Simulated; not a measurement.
# N2OCH6, PBE: a self-consistent calculation at fixed positions

Program: an electronic-structure code (development build), plane waves with its own PAW datasets. The system is an isolated atom, molecule or cluster in a periodic box.

## Input

Lengths are in Å, energies in eV and positions fractional. Keys for the starting density, mixing and convergence are left out.

```yaml
crystal:
  lattice:
    - [14.242647, 0.0, 0.0]
    - [0.0, 14.974703, 0.0]
    - [0.0, 0.0, 12.746044]
  atoms:
    - { symbol: "N", position: [0.446721551, 0.385325637, 0.498264103] }
    - { symbol: "N", position: [0.446794279, 0.484716638, 0.515807971] }
    - { symbol: O, position: [0.527973406, 0.501071733, 0.545554623] }
    - { symbol: C, position: [0.54048523, 0.594308898, 0.522101412] }
    - { symbol: H, position: [0.493343068, 0.385449959, 0.426797556] }
    - { symbol: H, position: [0.381950095, 0.363278011, 0.468314267] }
    - { symbol: H, position: [0.400351252, 0.494936672, 0.573202444] }
    - { symbol: H, position: [0.618049905, 0.621586082, 0.53522114] }
    - { symbol: H, position: [0.543766149, 0.603056431, 0.426838167] }
    - { symbol: H, position: [0.489987072, 0.636721989, 0.551076257] }
kpoints:
  mp_grid: { grid: [1, 1, 1], shift: [0.0, 0.0, 0.0] }
magnetization:
  spin_polarized: false
scf:
  occupations: { method: gaussian, width: 0.1311 }
  lower_state_search: "off"
hamiltonian:
  pseudopotentials: { kind: paw }
  xc: pbe
basis:
  ecutwfc: 420
```

## Result

- Free energy: -1677.8392 eV per cell, -167.7839 eV per atom (its zero depends on the PAW datasets)
- Energy extrapolated to zero smearing: -1677.8392 eV per cell
- Valence electrons: 26
- k-points at the start of the run: 1
- Spin: not polarised

Electrons near each atom are the smooth valence density's integral over a sphere (radii in Å: N 1.02, O 0.95, C 1.06, H 0.66). The spheres may overlap, only waves up to 11 Å⁻¹ are summed, and the values aren't ionic charges.

| Atom | Electrons |
|---|---|
| N 1 | 5.24 |
| N 2 | 5.97 |
| O 3 | 6.21 |
| C 4 | 4.56 |
| H 5 | 0.80 |
| H 6 | 0.90 |
| H 7 | 1.02 |
| H 8 | 0.77 |
| H 9 | 0.75 |
| H 10 | 0.96 |

Long-wave Fourier components of the smooth valence density, as its integral over the cell times exp(-iG·r), in electrons:

| h k l | d, Å | Re | Im |
|---|---|---|---|
| 0 1 0 | 14.975 | -22.2 | -0.97 |
| 1 0 0 | 14.243 | -24.0 | -1.55 |
| 0 0 1 | 12.746 | -24.7 | 2.59 |
| 1 1 0 | 10.320 | 17.9 | 2.12 |
| 1 -1 0 | 10.320 | 23.4 | 0.42 |
| 0 1 1 | 9.706 | 20.4 | -1.50 |
| 0 1 -1 | 9.706 | 21.8 | 3.52 |
| 1 0 1 | 9.498 | 22.5 | -0.89 |
| 1 0 -1 | 9.498 | 23.1 | 3.94 |
| 1 1 1 | 8.021 | -16.1 | 0.18 |
| 1 1 -1 | 8.021 | -17.7 | -4.47 |
| 1 -1 1 | 8.021 | -22.6 | 2.00 |
| 1 -1 -1 | 8.021 | -21.8 | -2.73 |
| 0 2 0 | 7.487 | 13.3 | 1.26 |

This state isn't known to be the ground state.
